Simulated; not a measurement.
# CaH2, a composed functional: a self-consistent calculation at fixed positions

Program: an electronic-structure code (development build), plane waves with its own PAW datasets. The system is an isolated atom, molecule or cluster in a periodic box.

## Input

Lengths are in Å, energies in eV and positions fractional. Keys for the starting density, mixing and convergence are left out.

```yaml
crystal:
  lattice:
    - [11.312381, 0.0, 0.0]
    - [0.0, 11.01074, 0.0]
    - [0.0, 0.0, 11.478847]
  atoms:
    - { symbol: Ca, position: [0.496875842, 0.501403583, 0.504232028] }
    - { symbol: H, position: [0.610305994, 0.599630247, 0.615957299] }
    - { symbol: H, position: [0.389694006, 0.400369753, 0.384042701] }
kpoints:
  mp_grid: { grid: [1, 1, 1], shift: [0, 0, 0] }
magnetization:
  spin_polarized: true
scf:
  occupations: { method: fermi_dirac }
hamiltonian:
  pseudopotentials: { kind: paw }
  xc: { preset: r2scan0, exx: 0.117 }
total_charge: 1
basis:
  ecutwfc: 500
```

## Result

- Free energy: -1845.8562 eV per cell, -615.2854 eV per atom (its zero depends on the PAW datasets)
- Energy extrapolated to zero smearing: -1845.8561 eV per cell
- Valence electrons: 11
- k-points at the start of the run: 1
- Spin: collinear
- Total spin moment of the cell: about -1.0 μB

Electrons near each atom are the smooth valence density's integral over a sphere (radii in Å: Ca 1.40, H 0.66). The spheres may overlap, only waves up to 11 Å⁻¹ are summed, and the values aren't ionic charges. The spin moments are the program's own, from other spheres that don't overlap.

| Atom | Electrons | Spin moment, μB |
|---|---|---|
| Ca 1 | 8.25 | 0.01 |
| H 2 | 0.54 | -0.39 |
| H 3 | 0.53 | -0.42 |

Long-wave Fourier components of the smooth valence density, as its integral over the cell times exp(-iG·r), in electrons:

| h k l | d, Å | Re | Im |
|---|---|---|---|
| 0 0 1 | 11.479 | -10.1 | 0.23 |
| 1 0 0 | 11.312 | -10.1 | -0.15 |
| 0 1 0 | 11.011 | -10.2 | 0.09 |
| 1 0 1 | 8.057 | 8.42 | -0.08 |
| 1 0 -1 | 8.057 | 10.3 | 0.37 |
| 0 1 1 | 7.946 | 8.55 | -0.30 |
| 0 1 -1 | 7.946 | 10.3 | 0.14 |
| 1 1 0 | 7.890 | 8.63 | 0.06 |
| 1 -1 0 | 7.890 | 10.3 | 0.23 |
| 1 1 1 | 6.502 | -6.79 | 0.14 |
| 1 1 -1 | 6.502 | -9.62 | -0.28 |
| 1 -1 1 | 6.502 | -9.35 | 0.00 |
| 1 -1 -1 | 6.502 | -9.53 | -0.44 |
| 0 0 2 | 5.739 | 7.90 | -0.42 |

This state isn't known to be the ground state.
